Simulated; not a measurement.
# FeSc3C4, a composed functional: a self-consistent calculation at fixed positions

Program: an electronic-structure code (development build), plane waves with its own PAW datasets. The cell matches entry 4109720 of the Crystallography Open Database, at 1.005 times its volume per atom.

## Input

Lengths are in Å, energies in eV and positions fractional. Keys for the starting density, mixing and convergence are left out.

```yaml
crystal:
  lattice:
    - [0.0, 4.38947, 0.0]
    - [3.374797, 0.0, 0.0]
    - [1.687398, 2.194735, -6.058536]
  atoms:
    - { symbol: Fe, position: [0.0, 0.5, 0.0] }
    - { symbol: Sc, position: [0.5, 0.0, 0.0] }
    - { symbol: Sc, position: [0.81111, 0.81111, 0.37778] }
    - { symbol: Sc, position: [0.18889, 0.18889, 0.62222] }
    - { symbol: C, position: [0.4598, 0.6252, 0.7496] }
    - { symbol: C, position: [0.7906, 0.6252, 0.7496] }
    - { symbol: C, position: [0.5402, 0.3748, 0.2504] }
    - { symbol: C, position: [0.2094, 0.3748, 0.2504] }
kpoints:
  mp_grid: { grid: [4, 6, 3], shift: [0.0, 0.5, 0.0] }
magnetization:
  spin_polarized: false
scf:
  occupations: { method: cold, width: 0.018 }
  lower_state_search: "off"
hamiltonian:
  pseudopotentials: { kind: paw }
  xc: { exchange: r2scan, correlation: pbesol }
basis:
  ecutwfc: 500
```

## Result

- Free energy: -11936.5586 eV per cell, -1492.0698 eV per atom (its zero depends on the PAW datasets)
- Energy extrapolated to zero smearing: -11936.5587 eV per cell
- Valence electrons: 65
- k-points at the start of the run: 36
- Spin: not polarised

Electrons near each atom are the smooth valence density's integral over a sphere (radii in Å: Fe 1.40, Sc 1.40, C 1.06). The spheres may overlap, only waves up to 11 Å⁻¹ are summed, and the values aren't ionic charges.

| Atom | Electrons |
|---|---|
| Fe 1 | 16.21 |
| Sc 2 | 9.93 |
| Sc 3 | 9.82 |
| Sc 4 | 9.82 |
| C 5 | 4.16 |
| C 6 | 4.16 |
| C 7 | 4.16 |
| C 8 | 4.16 |

Long-wave Fourier components of the smooth valence density, as its integral over the cell times exp(-iG·r), in electrons:

| h k l | d, Å | Re | Im |
|---|---|---|---|
| 0 0 1 | 6.059 | 10.5 | 0.00 |
| 1 0 0 | 4.127 | 7.03 | 0.00 |
| 1 0 1 | 4.127 | 7.03 | 0.00 |
| 0 1 0 | 3.251 | -7.45 | 0.00 |
| 0 1 1 | 3.251 | -7.45 | 0.00 |
| 0 0 2 | 3.029 | 8.81 | 0.00 |
| 1 0 2 | 2.972 | -3.05 | 0.00 |
| 1 0 -1 | 2.972 | -3.05 | 0.00 |
| 1 1 1 | 2.675 | -0.69 | 0.00 |
| 1 -1 0 | 2.675 | -0.68 | 0.00 |
| 0 1 2 | 2.590 | -9.11 | 0.00 |
| 0 1 -1 | 2.590 | -9.10 | 0.00 |
| 1 1 0 | 2.447 | -22.8 | 0.00 |
| 1 1 2 | 2.447 | -22.8 | 0.00 |

This state isn't known to be the ground state.
